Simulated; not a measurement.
# Ga2Ca2N2, r2SCAN: a self-consistent calculation at fixed positions

Program: an electronic-structure code (development build), plane waves with its own PAW datasets. The cell is disordered. It was generated, and needn't be a real material.

## Input

Lengths are in Å, energies in eV and positions fractional. Keys for the starting density, mixing and convergence are left out.

```yaml
crystal:
  lattice:
    - [4.380766, 0.072196, -0.470633]
    - [-0.057953, 5.027005, 0.022004]
    - [-0.291675, -0.043521, 4.508506]
  atoms:
    - { symbol: Ga, position: [0.076488, 0.033268, 0.924085] }
    - { symbol: Ga, position: [0.480951, 0.655957, 0.800085] }
    - { symbol: Ca, position: [0.910415, 0.685133, 0.429044] }
    - { symbol: Ca, position: [0.451896, 0.155393, 0.469542] }
    - { symbol: "N", position: [0.370223, 0.587995, 0.223242] }
    - { symbol: "N", position: [0.61058, 0.035812, 0.99436] }
kpoints:
  mp_grid: { grid: [4, 4, 4], shift: [0.0, 0.5, 0.0] }
magnetization:
  spin_polarized: false
scf:
  occupations: { method: fermi_dirac }
  lower_state_search: "off"
hamiltonian:
  pseudopotentials: { kind: paw }
  xc: r2scan
basis:
  ecutwfc: 500
```

## Result

- Free energy: -11992.6998 eV per cell, -1998.7833 eV per atom (its zero depends on the PAW datasets)
- Energy extrapolated to zero smearing: -11992.6701 eV per cell
- Valence electrons: 56
- k-points at the start of the run: 32
- Spin: not polarised

Electrons near each atom are the smooth valence density's integral over a sphere (radii in Å: Ga 1.40, Ca 1.40, N 1.02). The spheres may overlap, only waves up to 11 Å⁻¹ are summed, and the values aren't ionic charges.

| Atom | Electrons |
|---|---|
| Ga 1 | 12.05 |
| Ga 2 | 12.25 |
| Ca 3 | 8.65 |
| Ca 4 | 8.64 |
| N 5 | 4.66 |
| N 6 | 4.72 |

Long-wave Fourier components of the smooth valence density, as the integral over the cell of the density times exp(-iG·r), in electrons:

| h k l | d, Å | Re | Im |
|---|---|---|---|
| 0 1 0 | 5.027 | 6.49 | 8.98 |
| 0 0 1 | 4.452 | 4.09 | 6.55 |
| 1 0 0 | 4.342 | -8.22 | -4.94 |
| 1 0 -1 | 3.413 | 1.02 | 0.36 |
| 0 1 -1 | 3.339 | 11.8 | -2.97 |
| 0 1 1 | 3.326 | 5.38 | 2.93 |
| 1 1 0 | 3.292 | 5.27 | -2.05 |
| 1 -1 0 | 3.280 | 10.1 | -0.56 |
| 1 0 1 | 2.873 | 3.66 | -6.71 |
| 1 1 -1 | 2.832 | 2.66 | -18.4 |
| 1 -1 -1 | 2.816 | 12.9 | 5.21 |
| 0 2 0 | 2.514 | 3.27 | -22.7 |
| 1 1 1 | 2.494 | 23.7 | -1.67 |
| 1 -1 1 | 2.494 | 0.19 | 17.2 |

This state isn't known to be the ground state.
